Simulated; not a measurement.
# Lu2As2O8, PBE: a self-consistent calculation at fixed positions

Program: an electronic-structure code (development build), plane waves with its own PAW datasets. The cell is disordered. It was generated, and needn't be a real material.

## Input

Lengths are in Å, energies in eV and positions fractional. Keys for the starting density, mixing and convergence are left out.

```yaml
crystal:
  lattice:
    - [4.60685, -0.290835, 0.549846]
    - [-1.359555, 6.270805, 0.544479]
    - [0.340003, -1.159697, 5.791608]
  atoms:
    - { symbol: Lu, position: [0.535546, 0.917994, 0.145387] }
    - { symbol: Lu, position: [0.220125, 0.268582, 0.520126] }
    - { symbol: As, position: [0.599407, 0.016075, 0.661735] }
    - { symbol: As, position: [0.03961, 0.849386, 0.775122] }
    - { symbol: O, position: [0.31567, 0.624295, 0.796969] }
    - { symbol: O, position: [0.870076, 0.34577, 0.245402] }
    - { symbol: O, position: [0.900011, 0.651526, 0.111846] }
    - { symbol: O, position: [0.884888, 0.349121, 0.924669] }
    - { symbol: O, position: [0.483547, 0.341427, 0.039326] }
    - { symbol: O, position: [0.772002, 0.758941, 0.449346] }
    - { symbol: O, position: [0.337965, 0.68162, 0.494734] }
    - { symbol: O, position: [0.210438, 0.512305, 0.080534] }
kpoints:
  mp_grid: { grid: [4, 3, 3], shift: [0.5, 0.5, 0.0] }
magnetization:
  spin_polarized: false
scf:
  occupations: { method: fermi_dirac }
  lower_state_search: "off"
hamiltonian:
  pseudopotentials: { kind: paw }
  xc: pbe
basis:
  ecutwfc: 420
```

## Result

- Free energy: -43692.5616 eV per cell, -3641.0468 eV per atom (its zero depends on the PAW datasets)
- Energy extrapolated to zero smearing: -43692.4049 eV per cell
- Valence electrons: 128
- k-points at the start of the run: 18
- Spin: not polarised

Electrons near each atom are the smooth valence density's integral over a sphere (radii in Å: Lu 1.40, As 1.40, O 0.95). The spheres may overlap, only waves up to 11 Å⁻¹ are summed, and the values aren't ionic charges.

| Atom | Electrons |
|---|---|
| Lu 1 | 22.59 |
| Lu 2 | 22.59 |
| As 3 | 14.06 |
| As 4 | 13.85 |
| O 5 | 5.44 |
| O 6 | 5.36 |
| O 7 | 5.33 |
| O 8 | 5.31 |
| O 9 | 5.31 |
| O 10 | 5.36 |
| O 11 | 5.45 |
| O 12 | 5.31 |

Long-wave Fourier components of the smooth valence density, as its integral over the cell times exp(-iG·r), in electrons:

| h k l | d, Å | Re | Im |
|---|---|---|---|
| 0 1 0 | 6.200 | 13.6 | 4.06 |
| 0 0 1 | 5.797 | -2.98 | 2.33 |
| 1 0 0 | 4.431 | -10.6 | -10.5 |
| 0 1 -1 | 4.405 | -3.15 | 9.01 |
| 1 -1 0 | 4.110 | -9.53 | 20.4 |
| 0 1 1 | 4.083 | -3.76 | 20.7 |
| 1 0 1 | 3.829 | 5.69 | 28.9 |
| 1 -1 1 | 3.720 | -16.8 | 1.53 |
| 1 0 -1 | 3.276 | -13.8 | 3.40 |
| 1 1 0 | 3.249 | -32.0 | 10.2 |
| 0 2 0 | 3.100 | -10.5 | 26.5 |
| 1 -1 -1 | 3.076 | -31.5 | -14.6 |
| 1 1 1 | 2.933 | -3.71 | 18.9 |
| 0 0 2 | 2.899 | 7.29 | -27.2 |

This state isn't known to be the ground state.
